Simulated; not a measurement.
# NbRu, PBE: a self-consistent calculation at fixed positions

Program: an electronic-structure code (development build), plane waves with its own PAW datasets. The cell is strained, with displaced atoms. It was generated, and needn't be a real material.

## Input

Lengths are in Å, energies in eV and positions fractional. Keys for the starting density, mixing and convergence are left out.

```yaml
crystal:
  lattice:
    - [3.06778, 0.000224, 0.000381]
    - [0.000224, 3.069829, 0.000663]
    - [0.000429, 0.000748, 3.4584]
  atoms:
    - { symbol: Nb, position: [0.896054, 0.002698, 0.963092], spin: 1, spin_axis: [-0.45931, -0.1726, -0.87134] }
    - { symbol: Ru, position: [0.381223, 0.524665, 0.478938], spin: 2, spin_axis: [-0.38935, 0.86996, 0.3026] }
kpoints:
  mp_grid: { grid: [6, 6, 5], shift: [0.0, 0.0, 0.0] }
magnetization:
  noncollinear: true
  spin_orbit: false
scf:
  occupations: { method: fermi_dirac }
hamiltonian:
  pseudopotentials: { kind: paw }
  xc: pbe
basis:
  ecutwfc: 420
```

## Result

- Free energy: -10431.3378 eV per cell, -5215.6689 eV per atom (its zero depends on the PAW datasets)
- Energy extrapolated to zero smearing: -10431.2881 eV per cell
- Valence electrons: 29
- k-points at the start of the run: 92
- Spin: spinor wavefunctions, with every site's spin moment under 0.01 μB

Electrons near each atom are the smooth valence density's integral over a sphere (radii in Å: Nb 1.40, Ru 1.40). The spheres may overlap, only waves up to 11 Å⁻¹ are summed, and the values aren't ionic charges.

| Atom | Electrons |
|---|---|
| Nb 1 | 11.42 |
| Ru 2 | 15.28 |

Long-wave Fourier components of the smooth valence density, as its integral over the cell times exp(-iG·r), in electrons:

| h k l | d, Å | Re | Im |
|---|---|---|---|
| 0 0 1 | 3.458 | -3.16 | 0.38 |
| 0 1 0 | 3.070 | -2.82 | 1.42 |
| 1 0 0 | 3.068 | -1.73 | -2.50 |
| 0 1 1 | 2.296 | 11.7 | 0.84 |
| 0 1 -1 | 2.295 | 11.3 | -3.16 |
| 1 0 1 | 2.295 | 7.49 | 9.07 |
| 1 0 -1 | 2.295 | 10.1 | 5.99 |
| 1 1 0 | 2.170 | 8.87 | 6.18 |
| 1 -1 0 | 2.170 | 7.39 | 7.78 |
| 1 1 1 | 1.839 | -1.66 | -0.88 |
| 1 -1 -1 | 1.838 | -0.71 | -2.09 |
| 1 -1 1 | 1.838 | -0.58 | -1.77 |
| 1 1 -1 | 1.838 | -1.54 | -0.95 |
| 0 0 2 | 1.729 | 6.55 | 2.32 |

This state isn't known to be the ground state.
